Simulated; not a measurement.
# TeYb, r2SCAN +U: a self-consistent calculation at fixed positions

Program: an electronic-structure code (development build), plane waves with its own PAW datasets. The cell is a slab in vacuum. It was generated, and needn't be a real material.

## Input

Lengths are in Å, energies in eV and positions fractional. Keys for the starting density, mixing and convergence are left out.

```yaml
crystal:
  lattice:
    - [4.510817, 0.0, 0.0]
    - [-0.060967, 6.361382, 0.0]
    - [0.0, 0.0, 17.17908036]
  atoms:
    - { symbol: Te, position: [0.739267, 0.22596, 0.50521216], spin: 0.0 }
    - { symbol: Yb, position: [0.773301, 0.735667, 0.49478784], spin: 1.0 }
kpoints:
  mp_grid: { grid: [4, 3, 1], shift: [0.5, 0.0, 0.0] }
magnetization:
  spin_polarized: true
scf:
  occupations: { method: fermi_dirac }
hamiltonian:
  pseudopotentials: { kind: paw }
  xc: r2scan
  hubbard:
    projectors: all-electron-ortho-atomic
    sites: [{ species: Yb, l: f, u_eff: 5.05 }]
efield:
  axis: 3
  dipole_correction: true
basis:
  ecutwfc: 500
```

## Result

- Free energy: -20800.4726 eV per cell, -10400.2363 eV per atom (its zero depends on the PAW datasets)
- Energy extrapolated to zero smearing: -20800.4562 eV per cell
- Valence electrons: 40
- k-points at the start of the run: 6
- Spin: collinear, with every site's spin moment under 0.01 μB

Electrons near each atom are the smooth valence density's integral over a sphere (radii in Å: Te 1.40, Yb 1.40). The spheres may overlap, only waves up to 11 Å⁻¹ are summed, and the values aren't ionic charges.

| Atom | Electrons |
|---|---|
| Te 1 | 14.04 |
| Yb 2 | 21.94 |

Eigenvalues of the Hubbard occupation matrices (spin up; spin down):

- Yb 2 4f: 1.00 1.00 1.00 1.00 1.00 1.00 1.00; 1.00 1.00 1.00 1.00 1.00 1.00 1.00

Long-wave Fourier components of the smooth valence density, as the integral over the cell of the density times exp(-iG·r), in electrons:

| h k l | d, Å | Re | Im |
|---|---|---|---|
| 0 0 1 | 17.179 | -39.3 | -0.24 |
| 0 0 2 | 8.589 | 37.3 | 0.48 |
| 0 1 0 | 6.361 | 0.28 | 6.87 |
| 0 1 1 | 5.965 | 0.86 | -6.82 |
| 0 1 -1 | 5.965 | -1.37 | -7.08 |
| 0 0 3 | 5.726 | -34.5 | -0.74 |
| 0 1 2 | 5.112 | -1.97 | 6.91 |
| 0 1 -2 | 5.112 | 2.32 | 7.40 |
| 1 0 0 | 4.511 | 2.01 | 31.9 |
| 1 0 1 | 4.363 | -1.76 | -31.6 |
| 1 0 -1 | 4.363 | -2.23 | -31.3 |
| 0 0 4 | 4.295 | 31.3 | 1.00 |
| 0 1 3 | 4.256 | 2.95 | -7.03 |
| 0 1 -3 | 4.256 | -3.10 | -7.72 |

This state isn't known to be the ground state.
